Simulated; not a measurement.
# Ba2Hg, r2SCAN with spin-orbit coupling: a self-consistent calculation at fixed positions

Program: an electronic-structure code (development build), plane waves with its own PAW datasets. The cell is strained, with displaced atoms. It was generated, and needn't be a real material.

## Input

Lengths are in Å, energies in eV and positions fractional. Keys for the starting density, mixing and convergence are left out.

```yaml
crystal:
  lattice:
    - [0.025662, 4.230011, -0.005429]
    - [4.184993, 0.025662, -0.029812]
    - [2.159238, 2.137653, -7.605029]
  atoms:
    - { symbol: Ba, position: [0.379054, 0.303346, 0.345097] }
    - { symbol: Ba, position: [0.636517, 0.642627, 0.710692] }
    - { symbol: Hg, position: [0.113598, 0.91962, 0.013114] }
kpoints:
  mp_grid: { grid: [5, 5, 3], shift: [0.5, 0.5, 0.5] }
magnetization:
  noncollinear: true
  spin_orbit: true
scf:
  occupations: { method: gaussian, width: 0.0563 }
hamiltonian:
  pseudopotentials: { kind: paw_fr }
  xc: r2scan
basis:
  ecutwfc: 500
```

## Result

- Free energy: -25705.4657 eV per cell, -8568.4886 eV per atom (its zero depends on the PAW datasets)
- Energy extrapolated to zero smearing: -25705.4613 eV per cell
- Valence electrons: 40
- k-points at the start of the run: 38
- Spin: spinor wavefunctions, with every site's spin moment under 0.01 μB

Electrons near each atom are the smooth valence density's integral over a sphere (radii in Å: Ba 1.40, Hg 1.40). The spheres may overlap, only waves up to 11 Å⁻¹ are summed, and the values aren't ionic charges.

| Atom | Electrons |
|---|---|
| Ba 1 | 7.35 |
| Ba 2 | 7.36 |
| Hg 3 | 18.55 |

Long-wave Fourier components of the smooth valence density, as its integral over the cell times exp(-iG·r), in electrons:

| h k l | d, Å | Re | Im |
|---|---|---|---|
| 0 0 1 | 7.587 | 11.9 | -0.35 |
| 1 0 1 | 4.077 | 6.87 | -10.1 |
| 1 0 0 | 4.072 | 4.51 | -9.73 |
| 0 1 1 | 4.049 | 7.83 | 6.34 |
| 0 1 0 | 4.019 | 8.47 | 6.58 |
| 0 0 2 | 3.793 | 8.47 | -0.20 |
| 1 0 2 | 3.249 | 15.6 | -13.2 |
| 0 1 2 | 3.247 | 19.9 | 3.13 |
| 1 0 -1 | 3.241 | 17.8 | -6.97 |
| 0 1 -1 | 3.202 | 18.0 | 9.83 |
| 1 1 1 | 2.993 | 18.7 | -3.96 |
| 1 -1 0 | 2.957 | 10.5 | -13.0 |
| 1 1 2 | 2.796 | 7.86 | -3.56 |
| 1 1 0 | 2.773 | 9.60 | -2.63 |

This state isn't known to be the ground state.
